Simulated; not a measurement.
# Br8Pa2, PBE: a self-consistent calculation at fixed positions

Program: an electronic-structure code (development build), plane waves with its own PAW datasets. The cell is strained, with displaced atoms. It was generated, and needn't be a real material.

## Input

Lengths are in Å, energies in eV and positions fractional. Keys for the starting density, mixing and convergence are left out.

```yaml
crystal:
  lattice:
    - [-4.174756, 4.437098, 3.85775]
    - [4.244875, -4.447789, 3.947365]
    - [4.274676, 4.547709, -3.869606]
  atoms:
    - { symbol: Br, position: [0.395927, 0.850975, 0.566044] }
    - { symbol: Br, position: [0.822063, 0.764415, 0.466277] }
    - { symbol: Br, position: [0.772965, 0.842282, 0.003535] }
    - { symbol: Br, position: [0.793766, 0.350689, 0.091828] }
    - { symbol: Br, position: [0.641622, 0.153938, 0.441129] }
    - { symbol: Br, position: [0.239773, 0.668704, 0.980638] }
    - { symbol: Br, position: [0.254382, 0.202102, 0.057834] }
    - { symbol: Br, position: [0.190271, 0.224537, 0.547845] }
    - { symbol: Pa, position: [0.14832, 0.890847, 0.257926] }
    - { symbol: Pa, position: [0.888311, 0.129235, 0.771484] }
kpoints:
  mp_grid: { grid: [3, 3, 3], shift: [0.0, 0.5, 0.0] }
magnetization:
  spin_polarized: false
scf:
  occupations: { method: fermi_dirac }
  lower_state_search: "off"
hamiltonian:
  pseudopotentials: { kind: paw }
  xc: pbe
basis:
  ecutwfc: 420
```

## Result

- Free energy: -49572.8130 eV per cell, -4957.2813 eV per atom (its zero depends on the PAW datasets)
- Energy extrapolated to zero smearing: -49572.5304 eV per cell
- Valence electrons: 82
- k-points at the start of the run: 14
- Spin: not polarised

Electrons near each atom are the smooth valence density's integral over a sphere (radii in Å: Br 1.40, Pa 1.40). The spheres may overlap, only waves up to 11 Å⁻¹ are summed, and the values aren't ionic charges.

| Atom | Electrons |
|---|---|
| Br 1 | 6.24 |
| Br 2 | 6.21 |
| Br 3 | 6.18 |
| Br 4 | 6.12 |
| Br 5 | 6.23 |
| Br 6 | 6.21 |
| Br 7 | 6.19 |
| Br 8 | 6.29 |
| Pa 9 | 9.90 |
| Pa 10 | 9.79 |

Long-wave Fourier components of the smooth valence density, as its integral over the cell times exp(-iG·r), in electrons:

| h k l | d, Å | Re | Im |
|---|---|---|---|
| 0 0 1 | 6.252 | 0.72 | -3.97 |
| 1 -1 0 | 6.111 | -0.11 | 1.33 |
| 0 1 -1 | 5.900 | -15.0 | -0.81 |
| 1 0 0 | 5.883 | 12.0 | -0.94 |
| 0 1 0 | 5.807 | 20.3 | -1.20 |
| 1 0 -1 | 5.702 | 12.2 | -0.69 |
| 1 -1 1 | 4.492 | -17.9 | 3.78 |
| 1 -1 -1 | 4.258 | 17.9 | 1.03 |
| 1 1 -1 | 3.902 | 4.23 | 1.24 |
| 1 0 1 | 3.576 | 0.04 | -0.14 |
| 0 1 -2 | 3.559 | -0.49 | 0.91 |
| 1 -2 1 | 3.530 | 0.75 | -0.08 |
| 2 -1 0 | 3.499 | 1.39 | -0.53 |
| 0 1 1 | 3.497 | -0.66 | -0.11 |

This state isn't known to be the ground state.
